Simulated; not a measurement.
# AuBeSe2, PBE: a self-consistent calculation at fixed positions

Program: an electronic-structure code (development build), plane waves with its own PAW datasets. The cell is a known structure type with other elements put in, at an estimated volume. It was generated, and needn't be a real material.

## Input

Lengths are in Å, energies in eV and positions fractional. Keys for the starting density, mixing and convergence are left out.

```yaml
crystal:
  lattice:
    - [1.802443, 3.121923, 0.0]
    - [-1.802443, 3.121923, 0.0]
    - [-1.802443, 1.040637, 7.406181]
  atoms:
    - { symbol: Au, position: [0.8327, 0.3346, 0.4982] }
    - { symbol: Be, position: [0.3333, 0.3334, 0.9999] }
    - { symbol: Se, position: [0.9403, 0.1194, 0.821] }
    - { symbol: Se, position: [0.7253, 0.5494, 0.176] }
kpoints:
  mp_grid: { grid: [6, 6, 3], shift: [0.0, 0.5, 0.5] }
magnetization:
  spin_polarized: false
scf:
  occupations: { method: fermi_dirac }
  lower_state_search: "off"
hamiltonian:
  pseudopotentials: { kind: paw }
  xc: pbe
basis:
  ecutwfc: 420
```

## Result

- Free energy: -24180.7680 eV per cell, -6045.1920 eV per atom (its zero depends on the PAW datasets)
- Energy extrapolated to zero smearing: -24180.7418 eV per cell
- Valence electrons: 53
- k-points at the start of the run: 33
- Spin: not polarised

Electrons near each atom are the smooth valence density's integral over a sphere (radii in Å: Au 1.40, Be 1.31, Se 1.40). The spheres may overlap, only waves up to 11 Å⁻¹ are summed, and the values aren't ionic charges.

| Atom | Electrons |
|---|---|
| Au 1 | 17.87 |
| Be 2 | 1.76 |
| Se 3 | 15.08 |
| Se 4 | 15.09 |

Long-wave Fourier components of the smooth valence density, as its integral over the cell times exp(-iG·r), in electrons:

| h k l | d, Å | Re | Im |
|---|---|---|---|
| 0 0 1 | 7.406 | -2.78 | -0.07 |
| 0 0 2 | 3.703 | -0.43 | 0.03 |
| 1 1 0 | 3.092 | 14.2 | -24.9 |
| 1 0 0 | 3.092 | 14.2 | 24.9 |
| 0 1 1 | 3.092 | 14.3 | 24.9 |
| 0 1 0 | 3.006 | -8.57 | -14.6 |
| 1 1 1 | 3.006 | -8.56 | 14.6 |
| 1 0 -1 | 3.006 | -8.56 | -14.6 |
| 1 1 -1 | 2.721 | 3.63 | -6.43 |
| 1 0 1 | 2.721 | 3.63 | 6.43 |
| 0 1 2 | 2.721 | 3.64 | 6.43 |
| 0 1 -1 | 2.554 | -4.65 | -7.83 |
| 1 1 2 | 2.554 | -4.64 | 7.83 |
| 1 0 -2 | 2.554 | -4.64 | -7.83 |

This state isn't known to be the ground state.
